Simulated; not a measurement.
# Cu4Se3Na, PBE0: a self-consistent calculation at fixed positions

Program: an electronic-structure code (development build), plane waves with its own PAW datasets. The cell is a known structure type with other elements put in, then strained and with its atoms displaced. It was generated, and needn't be a real material.

## Input

Lengths are in Å, energies in eV and positions fractional. Keys for the starting density, mixing and convergence are left out.

```yaml
crystal:
  lattice:
    - [3.957245, 0.052493, 0.009101]
    - [0.052493, 3.911595, 0.04897]
    - [0.022011, 0.11844, 9.369043]
  atoms:
    - { symbol: Cu, position: [0.993745, 0.418212, 0.178211] }
    - { symbol: Cu, position: [0.469934, 0.018621, 0.169789] }
    - { symbol: Cu, position: [0.007402, 0.474154, 0.839744] }
    - { symbol: Cu, position: [0.504749, 0.008783, 0.830136] }
    - { symbol: Se, position: [0.468607, 0.534367, 0.957592] }
    - { symbol: Se, position: [0.004532, 0.942961, 0.30812] }
    - { symbol: Se, position: [0.991136, 0.986296, 0.696148] }
    - { symbol: Na, position: [0.590561, 0.475804, 0.522022] }
kpoints:
  mp_grid: { grid: [3, 3, 1], shift: [0, 0, 0] }
magnetization:
  spin_polarized: false
scf:
  occupations: { method: gaussian, width: 0.0434 }
hamiltonian:
  pseudopotentials: { kind: paw }
  xc: pbe0
basis:
  ecutwfc: 420
```

## Result

The hybrid ran on the mesh above. Its free energy and density were then corrected to a 5×5×2 mesh, by adding the change that a PBE run showed between the two meshes.

- Free energy: -44397.1056 eV per cell, -5549.6382 eV per atom (its zero depends on the PAW datasets)
- Valence electrons: 133
- k-points at the start of the run: 5
- Spin: not polarised

Electrons near each atom are the smooth valence density's integral over a sphere (radii in Å: Cu 1.40, Se 1.40, Na 1.40). The spheres may overlap, only waves up to 11 Å⁻¹ are summed, and the values aren't ionic charges.

| Atom | Electrons |
|---|---|
| Cu 1 | 18.73 |
| Cu 2 | 18.65 |
| Cu 3 | 19.05 |
| Cu 4 | 19.08 |
| Se 5 | 15.45 |
| Se 6 | 15.33 |
| Se 7 | 15.28 |
| Na 8 | 8.16 |

Long-wave Fourier components of the smooth valence density, as its integral over the cell times exp(-iG·r), in electrons:

| h k l | d, Å | Re | Im |
|---|---|---|---|
| 0 0 1 | 9.367 | 31.3 | 4.31 |
| 0 0 2 | 4.683 | -37.4 | 7.27 |
| 1 0 0 | 3.956 | 7.11 | -0.85 |
| 0 1 0 | 3.910 | 7.14 | -6.23 |
| 1 0 1 | 3.650 | -16.5 | -12.5 |
| 0 1 1 | 3.640 | -15.0 | -8.36 |
| 1 0 -1 | 3.639 | -11.1 | -2.60 |
| 0 1 -1 | 3.576 | -8.42 | -0.33 |
| 0 0 3 | 3.122 | -37.9 | 15.0 |
| 0 1 2 | 3.039 | -40.9 | -2.33 |
| 1 0 2 | 3.028 | -30.1 | 0.62 |
| 1 0 -2 | 3.016 | -32.1 | 4.50 |
| 0 1 -2 | 2.965 | -25.0 | 10.8 |
| 1 1 0 | 2.819 | -17.9 | -6.89 |

This state isn't known to be the ground state.
